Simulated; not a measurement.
# ClI2NLi6, PBE: a self-consistent calculation at fixed positions

Program: an electronic-structure code (development build), plane waves with its own PAW datasets. The cell is a slab in vacuum. It was generated, and needn't be a real material.

## Input

Lengths are in Å, energies in eV and positions fractional. Keys for the starting density, mixing and convergence are left out.

```yaml
crystal:
  lattice:
    - [6.474157, 0.0, 0.0]
    - [-0.201878, -9.063247, 0.0]
    - [0.0, 0.0, 17.25010961]
  atoms:
    - { symbol: Cl, position: [0.564076, 0.588008, 0.56008254] }
    - { symbol: I, position: [0.072737, 0.335297, 0.55976421] }
    - { symbol: I, position: [0.074085, 0.836221, 0.55696593] }
    - { symbol: "N", position: [0.567614, 0.084348, 0.55852213] }
    - { symbol: Li, position: [0.268087, 0.587795, 0.43632997] }
    - { symbol: Li, position: [0.890342, 0.578353, 0.44126946] }
    - { symbol: Li, position: [0.410275, 0.084483, 0.48867444] }
    - { symbol: Li, position: [0.762147, 0.08344, 0.4885363] }
    - { symbol: Li, position: [0.567237, 0.268949, 0.56367003] }
    - { symbol: Li, position: [0.575455, 0.900561, 0.55603677] }
kpoints:
  mp_grid: { grid: [3, 2, 1], shift: [0.5, 0.0, 0.0] }
magnetization:
  spin_polarized: false
scf:
  occupations: { method: fermi_dirac }
hamiltonian:
  pseudopotentials: { kind: paw }
  xc: pbe
basis:
  ecutwfc: 420
efield:
  axis: 3
  dipole_correction: true
```

## Result

- Free energy: -17719.7898 eV per cell, -1771.9790 eV per atom (its zero depends on the PAW datasets)
- Energy extrapolated to zero smearing: -17719.6903 eV per cell
- Valence electrons: 64
- k-points at the start of the run: 4
- Spin: not polarised

Electrons near each atom are the smooth valence density's integral over a sphere (radii in Å: Cl 1.28, I 1.40, N 1.02, Li 1.40). The spheres may overlap, only waves up to 11 Å⁻¹ are summed, and the values aren't ionic charges.

| Atom | Electrons |
|---|---|
| Cl 1 | 6.14 |
| I 2 | 15.04 |
| I 3 | 15.03 |
| N 4 | 4.86 |
| Li 5 | 2.27 |
| Li 6 | 2.28 |
| Li 7 | 3.85 |
| Li 8 | 3.28 |
| Li 9 | 3.43 |
| Li 10 | 3.49 |

Long-wave Fourier components of the smooth valence density, as its integral over the cell times exp(-iG·r), in electrons:

| h k l | d, Å | Re | Im |
|---|---|---|---|
| 0 0 1 | 17.250 | -58.9 | 16.2 |
| 0 1 0 | 9.063 | 0.76 | -0.29 |
| 0 0 2 | 8.625 | 45.3 | -28.6 |
| 0 1 1 | 8.023 | -0.01 | 1.78 |
| 0 1 -1 | 8.023 | -2.31 | -1.01 |
| 1 0 0 | 6.473 | 12.0 | -6.52 |
| 0 1 2 | 6.248 | 0.17 | -3.12 |
| 0 1 -2 | 6.248 | 4.12 | 1.92 |
| 1 0 1 | 6.060 | -8.91 | 9.60 |
| 1 0 -1 | 6.060 | -12.9 | 2.17 |
| 0 0 3 | 5.750 | -27.1 | 34.8 |
| 1 -1 0 | 5.324 | -4.97 | 0.18 |
| 1 1 0 | 5.213 | -2.40 | 4.03 |
| 1 0 2 | 5.177 | 4.32 | -10.8 |

This state isn't known to be the ground state.
